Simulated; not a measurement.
# Ag3Sn3Nb3, HSE06: a self-consistent calculation at fixed positions

Program: an electronic-structure code (development build), plane waves with its own PAW datasets. The cell is a known structure type with other elements put in, then strained and with its atoms displaced. It was generated, and needn't be a real material.

## Input

Lengths are in Å, energies in eV and positions fractional. Keys for the starting density, mixing and convergence are left out.

```yaml
crystal:
  lattice:
    - [2.232285, 4.004357, 0.022091]
    - [-2.394212, 4.097845, -0.031241]
    - [0.121009, -0.011986, 10.469742]
  atoms:
    - { symbol: Ag, position: [0.418024, 0.301609, 0.169452] }
    - { symbol: Ag, position: [0.374689, 0.321815, 0.806855] }
    - { symbol: Sn, position: [0.365647, 0.378186, 0.468529] }
    - { symbol: Nb, position: [0.998658, 0.026401, 0.354239] }
    - { symbol: Nb, position: [0.033756, 0.019678, 0.665203] }
    - { symbol: Nb, position: [0.05863, 0.93567, 0.009375] }
    - { symbol: Ag, position: [0.620965, 0.654076, 0.510453] }
    - { symbol: Sn, position: [0.668772, 0.607309, 0.123534] }
    - { symbol: Sn, position: [0.667117, 0.613777, 0.864123] }
kpoints:
  mp_grid: { grid: [3, 3, 1], shift: [0, 0, 0] }
magnetization:
  spin_polarized: false
scf:
  occupations: { method: gaussian, width: 0.0148 }
hamiltonian:
  pseudopotentials: { kind: paw }
  xc: hse06
basis:
  ecutwfc: 420
```

## Result

The hybrid ran on the mesh above. Its free energy and density were then corrected to a 5×5×2 mesh, by adding the change that a PBE run showed between the two meshes.

- Free energy: -54522.1375 eV per cell, -6058.0153 eV per atom (its zero depends on the PAW datasets)
- Valence electrons: 138
- k-points at the start of the run: 5
- Spin: not polarised

Electrons near each atom are the smooth valence density's integral over a sphere (radii in Å: Ag 1.40, Sn 1.40, Nb 1.40). The spheres may overlap, only waves up to 11 Å⁻¹ are summed, and the values aren't ionic charges.

| Atom | Electrons |
|---|---|
| Ag 1 | 18.31 |
| Ag 2 | 18.23 |
| Sn 3 | 12.62 |
| Nb 4 | 11.02 |
| Nb 5 | 10.90 |
| Nb 6 | 11.13 |
| Ag 7 | 18.46 |
| Sn 8 | 12.58 |
| Sn 9 | 12.45 |

Long-wave Fourier components of the smooth valence density, as its integral over the cell times exp(-iG·r), in electrons:

| h k l | d, Å | Re | Im |
|---|---|---|---|
| 0 0 1 | 10.468 | 0.73 | 0.56 |
| 0 0 2 | 5.234 | 7.00 | -1.29 |
| 0 1 0 | 4.086 | -17.2 | -8.57 |
| 1 1 0 | 4.049 | 11.8 | 0.33 |
| 1 0 0 | 3.947 | -25.5 | -2.59 |
| 0 1 -1 | 3.834 | 1.27 | -2.27 |
| 0 1 1 | 3.779 | -3.58 | -4.56 |
| 1 1 -1 | 3.778 | -7.72 | 8.76 |
| 1 1 1 | 3.774 | 0.90 | 3.25 |
| 1 0 1 | 3.716 | 1.41 | 0.97 |
| 1 0 -1 | 3.670 | -3.15 | -2.28 |
| 0 0 3 | 3.489 | -38.9 | -14.3 |
| 0 1 -2 | 3.254 | -5.89 | 25.6 |
| 1 1 -2 | 3.205 | 7.98 | -18.0 |

This state isn't known to be the ground state.
